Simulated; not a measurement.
# Be6Sb8, r2SCAN: a self-consistent calculation at fixed positions

Program: an electronic-structure code (development build), plane waves with its own PAW datasets. The cell is a known structure type with other elements put in, then strained and with its atoms displaced. It was generated, and needn't be a real material.

## Input

Lengths are in Å, energies in eV and positions fractional. Keys for the starting density, mixing and convergence are left out.

```yaml
crystal:
  lattice:
    - [-4.064194, 4.113998, 4.093659]
    - [4.173874, -4.022472, 4.111813]
    - [4.02066, 3.978939, -4.002133]
  atoms:
    - { symbol: Be, position: [0.267714, 0.599783, 0.411087] }
    - { symbol: Be, position: [0.364999, 0.277825, 0.60944] }
    - { symbol: Be, position: [0.760261, 0.868026, 0.149711] }
    - { symbol: Be, position: [0.162719, 0.759748, 0.856382] }
    - { symbol: Be, position: [0.662382, 0.348689, 0.23455] }
    - { symbol: Be, position: [0.888057, 0.156788, 0.789342] }
    - { symbol: Sb, position: [0.155708, 0.144808, 0.119633] }
    - { symbol: Sb, position: [0.840353, 0.527736, 0.990977] }
    - { symbol: Sb, position: [0.436817, 0.944101, 0.289927] }
    - { symbol: Sb, position: [0.963698, 0.82525, 0.511095] }
    - { symbol: Sb, position: [0.330646, 0.519225, 0.977442] }
    - { symbol: Sb, position: [0.657233, 0.649388, 0.671989] }
    - { symbol: Sb, position: [0.938342, 0.324088, 0.463011] }
    - { symbol: Sb, position: [0.559993, 0.98786, 0.825748] }
kpoints:
  mp_grid: { grid: [3, 3, 3], shift: [0.0, 0.0, 0.0] }
magnetization:
  spin_polarized: false
scf:
  occupations: { method: fermi_dirac }
  lower_state_search: "off"
hamiltonian:
  pseudopotentials: { kind: paw }
  xc: r2scan
basis:
  ecutwfc: 500
```

## Result

- Free energy: -52542.2374 eV per cell, -3753.0170 eV per atom (its zero depends on the PAW datasets)
- Energy extrapolated to zero smearing: -52542.1393 eV per cell
- Valence electrons: 132
- k-points at the start of the run: 14
- Spin: not polarised

Electrons near each atom are the smooth valence density's integral over a sphere (radii in Å: Be 1.31, Sb 1.40). The spheres may overlap, only waves up to 11 Å⁻¹ are summed, and the values aren't ionic charges.

| Atom | Electrons |
|---|---|
| Be 1 | 1.53 |
| Be 2 | 1.47 |
| Be 3 | 1.66 |
| Be 4 | 1.72 |
| Be 5 | 1.79 |
| Be 6 | 1.77 |
| Sb 7 | 13.11 |
| Sb 8 | 13.14 |
| Sb 9 | 13.12 |
| Sb 10 | 13.10 |
| Sb 11 | 13.13 |
| Sb 12 | 13.29 |
| Sb 13 | 13.22 |
| Sb 14 | 13.22 |

Long-wave Fourier components of the smooth valence density, as its integral over the cell times exp(-iG·r), in electrons:

| h k l | d, Å | Re | Im |
|---|---|---|---|
| 0 1 0 | 5.876 | -0.51 | 8.78 |
| 1 0 0 | 5.826 | 1.51 | 6.99 |
| 1 -1 0 | 5.789 | -0.50 | 2.85 |
| 0 0 1 | 5.725 | 6.06 | 2.06 |
| 1 0 -1 | 5.720 | 5.64 | -4.01 |
| 0 1 -1 | 5.696 | 3.95 | 3.79 |
| 1 1 -1 | 4.101 | 5.96 | 1.98 |
| 1 -1 -1 | 4.096 | 5.15 | -3.42 |
| 1 -1 1 | 4.045 | -2.00 | 9.66 |
| 1 1 0 | 3.390 | -20.5 | -20.1 |
| 0 1 1 | 3.369 | -21.0 | -15.6 |
| 1 -2 0 | 3.368 | -22.7 | -9.47 |
| 0 2 -1 | 3.351 | 22.0 | -25.9 |
| 1 0 1 | 3.345 | -29.0 | -20.6 |

This state isn't known to be the ground state.
